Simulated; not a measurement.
# Br2N2Hf2, PBEsol: a self-consistent calculation at fixed positions

Program: an electronic-structure code (development build), plane waves with its own PAW datasets. The cell matches entry 1532008 of the Crystallography Open Database, at 1.038 times its volume per atom.

## Input

Lengths are in Å, energies in eV and positions fractional. Keys for the starting density, mixing and convergence are left out.

```yaml
crystal:
  lattice:
    - [4.167446, 0.0, 0.0]
    - [0.0, 3.604969, 0.0]
    - [0.0, 0.0, 8.750978]
  atoms:
    - { symbol: Br, position: [0.25, 0.25, 0.3393], spin: 0.1667 }
    - { symbol: Br, position: [0.75, 0.75, 0.6607], spin: 0.1667 }
    - { symbol: "N", position: [0.25, 0.25, 0.959], spin: 0.1667 }
    - { symbol: "N", position: [0.75, 0.75, 0.041], spin: 0.1667 }
    - { symbol: Hf, position: [0.25, 0.75, 0.1], spin: 0.1667 }
    - { symbol: Hf, position: [0.75, 0.25, 0.9], spin: 0.1667 }
kpoints:
  mp_grid: { grid: [4, 5, 2], shift: [0.0, 0.0, 0.0] }
magnetization:
  spin_polarized: true
scf:
  occupations: { method: fermi_dirac, width: 0.0344 }
hamiltonian:
  pseudopotentials: { kind: paw }
  xc: pbesol
basis:
  ecutwfc: 420
total_charge: 1.0
```

## Result

- Free energy: -37443.2027 eV per cell, -6240.5338 eV per atom (its zero depends on the PAW datasets)
- Energy extrapolated to zero smearing: -37443.1910 eV per cell
- Valence electrons: 75
- k-points at the start of the run: 18
- Spin: collinear, with every site's spin moment under 0.01 μB

Electrons near each atom are the smooth valence density's integral over a sphere (radii in Å: Br 1.40, N 1.02, Hf 1.40). The spheres may overlap, only waves up to 11 Å⁻¹ are summed, and the values aren't ionic charges.

| Atom | Electrons |
|---|---|
| Br 1 | 5.93 |
| Br 2 | 5.93 |
| N 3 | 4.91 |
| N 4 | 4.91 |
| Hf 5 | 24.07 |
| Hf 6 | 24.07 |

Long-wave Fourier components of the smooth valence density, as its integral over the cell times exp(-iG·r), in electrons:

| h k l | d, Å | Re | Im |
|---|---|---|---|
| 0 0 1 | 8.751 | 42.1 | 0.00 |
| 0 0 2 | 4.375 | 16.4 | 0.00 |
| 1 0 1 | 3.763 | -27.6 | 0.00 |
| 1 0 -1 | 3.763 | 27.6 | 0.00 |
| 0 1 1 | 3.333 | 17.8 | 0.00 |
| 0 1 -1 | 3.333 | -17.8 | 0.00 |
| 1 0 2 | 3.018 | -24.7 | 0.00 |
| 1 0 -2 | 3.018 | 24.7 | 0.00 |
| 0 0 3 | 2.917 | -0.26 | 0.00 |
| 0 1 2 | 2.782 | 38.7 | 0.00 |
| 0 1 -2 | 2.782 | -38.7 | 0.00 |
| 1 1 0 | 2.726 | 21.4 | 0.00 |
| 1 -1 0 | 2.726 | -21.4 | 0.00 |
| 1 1 1 | 2.603 | 21.6 | 0.00 |

This state isn't known to be the ground state.
